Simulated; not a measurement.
# C6N2Br2, a composed functional: a self-consistent calculation at fixed positions

Program: an electronic-structure code (development build), plane waves with its own PAW datasets. The cell matches entry 7155755 of the Crystallography Open Database, at 0.985 times its volume per atom.

## Input

Lengths are in Å, energies in eV and positions fractional. Keys for the starting density, mixing and convergence are left out.

```yaml
crystal:
  lattice:
    - [5.068768, 0.0, 0.0]
    - [0.0, 6.141616, 0.0]
    - [-0.616708, 0.0, 6.140671]
  atoms:
    - { symbol: C, position: [0.0347, 0.25, 0.7405] }
    - { symbol: C, position: [0.9653, 0.75, 0.2595] }
    - { symbol: C, position: [0.8902, 0.25, 0.8805] }
    - { symbol: C, position: [0.1098, 0.75, 0.1195] }
    - { symbol: C, position: [0.7189, 0.25, 0.039] }
    - { symbol: C, position: [0.2811, 0.75, 0.961] }
    - { symbol: "N", position: [0.5766, 0.25, 0.1721] }
    - { symbol: "N", position: [0.4234, 0.75, 0.8279] }
    - { symbol: Br, position: [0.24708, 0.25, 0.52785] }
    - { symbol: Br, position: [0.75292, 0.75, 0.47215] }
kpoints:
  mp_grid: { grid: [3, 2, 2], shift: [0, 0, 0] }
magnetization:
  spin_polarized: false
scf:
  occupations: { method: fermi_dirac }
hamiltonian:
  pseudopotentials: { kind: paw }
  xc:
    exchange: pbe
    correlation: pbe
    exx: { coeff: 0.463, omega: 0.269 }
basis:
  ecutwfc: 420
```

## Result

The hybrid ran on the mesh above. Its free energy and density were then corrected to a 4×3×3 mesh, by adding the change that a PBE run showed between the two meshes.

- Free energy: -7837.3790 eV per cell, -783.7379 eV per atom (its zero depends on the PAW datasets)
- Valence electrons: 48
- k-points at the start of the run: 8
- Spin: not polarised

Electrons near each atom are the smooth valence density's integral over a sphere (radii in Å: C 1.06, N 1.02, Br 1.40). The spheres may overlap, only waves up to 11 Å⁻¹ are summed, and the values aren't ionic charges.

| Atom | Electrons |
|---|---|
| C 1 | 4.50 |
| C 2 | 4.50 |
| C 3 | 4.80 |
| C 4 | 4.80 |
| C 5 | 5.05 |
| C 6 | 5.05 |
| N 7 | 5.31 |
| N 8 | 5.31 |
| Br 9 | 6.29 |
| Br 10 | 6.29 |

Long-wave Fourier components of the smooth valence density, as the integral over the cell of the density times exp(-iG·r), in electrons:

| h k l | d, Å | Re | Im |
|---|---|---|---|
| 0 0 1 | 6.141 | 4.59 | 0.00 |
| 1 0 0 | 5.043 | 2.52 | 0.00 |
| 0 1 1 | 4.342 | 2.94 | 0.00 |
| 0 1 -1 | 4.342 | -2.94 | 0.00 |
| 1 0 -1 | 4.104 | -6.38 | 0.00 |
| 1 1 0 | 3.898 | 3.48 | 0.00 |
| 1 -1 0 | 3.898 | -3.48 | 0.00 |
| 1 0 1 | 3.719 | 2.93 | 0.00 |
| 1 1 -1 | 3.412 | 1.58 | 0.00 |
| 1 -1 -1 | 3.412 | -1.58 | 0.00 |
| 1 1 1 | 3.181 | 27.2 | 0.00 |
| 1 -1 1 | 3.181 | -27.2 | 0.00 |
| 0 2 0 | 3.071 | -26.3 | 0.00 |
| 0 0 2 | 3.070 | 1.14 | 0.00 |

This state isn't known to be the ground state.
